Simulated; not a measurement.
# Cu2FeSnS4, revPBE +U: a self-consistent calculation at fixed positions

Program: an electronic-structure code (development build), plane waves with its own PAW datasets. The cell is a known structure type with other elements put in, then strained and with its atoms displaced. It was generated, and needn't be a real material.

## Input

Lengths are in Å, energies in eV and positions fractional. Keys for the starting density, mixing and convergence are left out.

```yaml
crystal:
  lattice:
    - [0.092228, 5.323494, 0.071809]
    - [5.585057, 0.092228, 0.131575]
    - [2.707295, 2.636176, -5.159919]
  atoms:
    - { symbol: Cu, position: [0.943484, 0.975698, 0.019681], spin: 1, spin_axis: [0.42331, 0.41219, -0.80679] }
    - { symbol: Cu, position: [0.805049, 0.269442, 0.496392], spin: -1, spin_axis: [0.42331, 0.41219, -0.80679] }
    - { symbol: Fe, position: [0.220111, 0.787099, 0.493287], spin: 4, spin_axis: [0.42331, 0.41219, -0.80679] }
    - { symbol: Sn, position: [0.576385, 0.516469, 0.927312] }
    - { symbol: S, position: [0.379465, 0.880723, 0.76526] }
    - { symbol: S, position: [0.107665, 0.163742, 0.219371] }
    - { symbol: S, position: [0.917505, 0.369839, 0.720659] }
    - { symbol: S, position: [0.632581, 0.573647, 0.268935] }
kpoints:
  mp_grid: { grid: [4, 4, 4], shift: [0.5, 0.0, 0.5] }
magnetization:
  noncollinear: true
  spin_orbit: false
scf:
  occupations: { method: fermi_dirac }
hamiltonian:
  pseudopotentials: { kind: paw }
  xc: revpbe
  hubbard:
    projectors: all-electron-ortho-atomic
    sites:
      - { species: Cu, l: d, u_eff: 1.02 }
      - { species: Fe, l: d, u_eff: 1.38 }
basis:
  ecutwfc: 420
```

## Result

- Free energy: -27389.8816 eV per cell, -3423.7352 eV per atom (its zero depends on the PAW datasets)
- Energy extrapolated to zero smearing: -27389.8758 eV per cell
- Valence electrons: 92
- k-points at the start of the run: 64
- Spin: spinor wavefunctions
- Total spin moment of the cell: about (1.7, 1.6, -3.2) μB

Electrons near each atom are the smooth valence density's integral over a sphere (radii in Å: Cu 1.40, Fe 1.40, Sn 1.40, S 1.32). The spheres may overlap, only waves up to 11 Å⁻¹ are summed, and the values aren't ionic charges. The spin moments are the program's own, under a smooth weight round each atom that overlaps its neighbours', so an atom can show some of a neighbour's spin and they needn't add up to the total.

| Atom | Electrons | Spin moment (x, y, z), μB |
|---|---|---|
| Cu 1 | 18.62 | 0.02, 0.02, -0.04 |
| Cu 2 | 19.19 | 0.03, 0.03, -0.06 |
| Fe 3 | 15.19 | 1.35, 1.32, -2.58 |
| Sn 4 | 12.57 | 0.01, 0.01, -0.01 |
| S 5 | 5.45 | 0.03, 0.03, -0.06 |
| S 6 | 5.51 | 0.04, 0.04, -0.07 |
| S 7 | 5.90 | 0.03, 0.03, -0.05 |
| S 8 | 5.46 | 0.03, 0.03, -0.05 |

Eigenvalues of the Hubbard occupation matrices (spin and orbital together):

- Cu 1 3d: 0.96 0.97 0.97 0.98 0.98 0.98 0.98 0.99 0.99 0.99
- Cu 2 3d: 0.95 0.96 0.97 0.97 0.98 0.98 0.98 0.99 0.99 0.99
- Fe 3 3d: 0.07 0.11 0.17 0.22 0.94 0.98 0.99 0.99 0.99 0.99

Long-wave Fourier components of the smooth valence density, as the integral over the cell of the density times exp(-iG·r), in electrons:

| h k l | d, Å | Re | Im |
|---|---|---|---|
| 0 0 1 | 5.256 | -4.07 | 1.76 |
| 0 1 0 | 5.028 | 5.53 | -1.77 |
| 0 1 1 | 4.832 | 5.99 | 2.02 |
| 1 0 0 | 4.797 | 15.6 | 13.0 |
| 1 0 1 | 4.698 | -1.40 | -0.09 |
| 1 1 1 | 3.914 | -2.72 | 10.2 |
| 1 -1 0 | 3.788 | -2.90 | -0.95 |
| 1 1 0 | 3.222 | 44.9 | -16.3 |
| 1 -1 1 | 3.094 | 47.3 | -6.43 |
| 1 1 2 | 3.063 | 46.4 | 11.6 |
| 1 -1 -1 | 3.053 | 45.5 | 9.80 |
| 0 1 -1 | 3.033 | 8.23 | 10.6 |
| 1 0 -1 | 2.962 | 0.54 | 9.74 |
| 0 1 2 | 2.905 | 8.31 | -9.44 |

This state isn't known to be the ground state.
